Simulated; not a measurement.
# NbRu, a composed functional: a self-consistent calculation at fixed positions

Program: an electronic-structure code (development build), plane waves with its own PAW datasets. The cell matches entry 1538200 of the Crystallography Open Database, at 1.022 times its volume per atom.

## Input

Lengths are in Å, energies in eV and positions fractional. Keys for the starting density, mixing and convergence are left out.

```yaml
crystal:
  lattice:
    - [3.021405, 0.0, 0.0]
    - [0.0, 3.021405, 0.0]
    - [0.0, 0.0, 3.404116]
  atoms:
    - { symbol: Nb, position: [0.0, 0.0, 0.0] }
    - { symbol: Ru, position: [0.5, 0.5, 0.5] }
kpoints:
  mp_grid: { grid: [4, 4, 4], shift: [0, 0, 0] }
magnetization:
  spin_polarized: false
scf:
  occupations: { method: fermi_dirac, width: 0.0433 }
hamiltonian:
  pseudopotentials: { kind: paw }
  xc:
    exchange: pbe
    correlation: pbe
    exx: { coeff: 0.363, omega: 0.143 }
basis:
  ecutwfc: 420
```

## Result

The hybrid ran on the mesh above. Its free energy and density were then corrected to a 6×6×5 mesh, by adding the change that a PBE run showed between the two meshes.

- Free energy: -10437.0036 eV per cell, -5218.5018 eV per atom (its zero depends on the PAW datasets)
- Valence electrons: 29
- k-points at the start of the run: 18
- Spin: not polarised

Electrons near each atom are the smooth valence density's integral over a sphere (radii in Å: Nb 1.40, Ru 1.40). The spheres may overlap, only waves up to 11 Å⁻¹ are summed, and the values aren't ionic charges.

| Atom | Electrons |
|---|---|
| Nb 1 | 11.43 |
| Ru 2 | 15.44 |

Long-wave Fourier components of the smooth valence density, as its integral over the cell times exp(-iG·r), in electrons:

| h k l | d, Å | Re | Im |
|---|---|---|---|
| 0 0 1 | 3.404 | -3.09 | 0.00 |
| 0 1 0 | 3.021 | -2.99 | 0.00 |
| 1 0 0 | 3.021 | -2.99 | 0.00 |
| 0 1 1 | 2.260 | 11.4 | 0.00 |
| 0 1 -1 | 2.260 | 11.4 | 0.00 |
| 1 0 1 | 2.260 | 11.4 | 0.00 |
| 1 0 -1 | 2.260 | 11.4 | 0.00 |
| 1 1 0 | 2.136 | 10.5 | 0.00 |
| 1 -1 0 | 2.136 | 10.5 | 0.00 |
| 1 1 1 | 1.810 | -1.76 | 0.00 |
| 1 1 -1 | 1.810 | -1.76 | 0.00 |
| 1 -1 1 | 1.810 | -1.76 | 0.00 |
| 1 -1 -1 | 1.810 | -1.76 | 0.00 |
| 0 0 2 | 1.702 | 6.63 | 0.00 |

This state isn't known to be the ground state.
